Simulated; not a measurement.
# TaZn5, PBEsol with spin-orbit coupling: a self-consistent calculation at fixed positions

Program: an electronic-structure code (development build), plane waves with its own PAW datasets. The cell is a known structure type with other elements put in, then strained and with its atoms displaced. It was generated, and needn't be a real material.

## Input

Lengths are in Å, energies in eV and positions fractional. Keys for the starting density, mixing and convergence are left out.

```yaml
crystal:
  lattice:
    - [2.607006, 4.615893, -0.017309]
    - [-2.613204, 4.619472, -0.002114]
    - [-0.011792, -0.008702, 4.097645]
  atoms:
    - { symbol: Ta, position: [0.970829, 0.015804, 0.03566] }
    - { symbol: Zn, position: [0.513226, 0.503864, 0.514489] }
    - { symbol: Zn, position: [0.512522, 0.976914, 0.505108] }
    - { symbol: Zn, position: [0.009615, 0.523127, 0.505475] }
    - { symbol: Zn, position: [0.363949, 0.290718, 0.016111] }
    - { symbol: Zn, position: [0.658434, 0.695464, 0.041151] }
kpoints:
  mp_grid: { grid: [4, 4, 5], shift: [0.5, 0.5, 0.0] }
magnetization:
  noncollinear: true
  spin_orbit: true
scf:
  occupations: { method: fermi_dirac }
hamiltonian:
  pseudopotentials: { kind: paw_fr }
  xc: pbesol
basis:
  ecutwfc: 420
```

## Result

- Free energy: -26231.5083 eV per cell, -4371.9180 eV per atom (its zero depends on the PAW datasets)
- Energy extrapolated to zero smearing: -26231.4621 eV per cell
- Valence electrons: 73
- k-points at the start of the run: 40
- Spin: spinor wavefunctions, with every site's spin moment under 0.01 μB

Electrons near each atom are the smooth valence density's integral over a sphere (radii in Å: Ta 1.40, Zn 1.40). The spheres may overlap, only waves up to 11 Å⁻¹ are summed, and the values aren't ionic charges.

| Atom | Electrons |
|---|---|
| Ta 1 | 10.75 |
| Zn 2 | 11.42 |
| Zn 3 | 11.59 |
| Zn 4 | 11.43 |
| Zn 5 | 11.52 |
| Zn 6 | 11.60 |

Long-wave Fourier components of the smooth valence density, as its integral over the cell times exp(-iG·r), in electrons:

| h k l | d, Å | Re | Im |
|---|---|---|---|
| 1 1 0 | 4.618 | -12.4 | 1.44 |
| 0 1 0 | 4.547 | -6.71 | 1.97 |
| 1 0 0 | 4.542 | -12.9 | 3.61 |
| 0 0 1 | 4.098 | -1.56 | -3.91 |
| 1 1 -1 | 3.071 | 5.88 | 0.21 |
| 1 1 1 | 3.058 | 4.14 | 1.33 |
| 1 0 -1 | 3.053 | 3.28 | 1.30 |
| 0 1 1 | 3.049 | 10.9 | -5.08 |
| 0 1 -1 | 3.039 | 8.93 | -2.47 |
| 1 0 1 | 3.032 | 6.02 | 0.43 |
| 1 2 0 | 2.653 | 12.2 | -3.15 |
| 2 1 0 | 2.650 | 13.3 | 3.38 |
| 1 -1 0 | 2.610 | 12.0 | 0.46 |
| 2 2 0 | 2.309 | 20.3 | -2.43 |

This state isn't known to be the ground state.
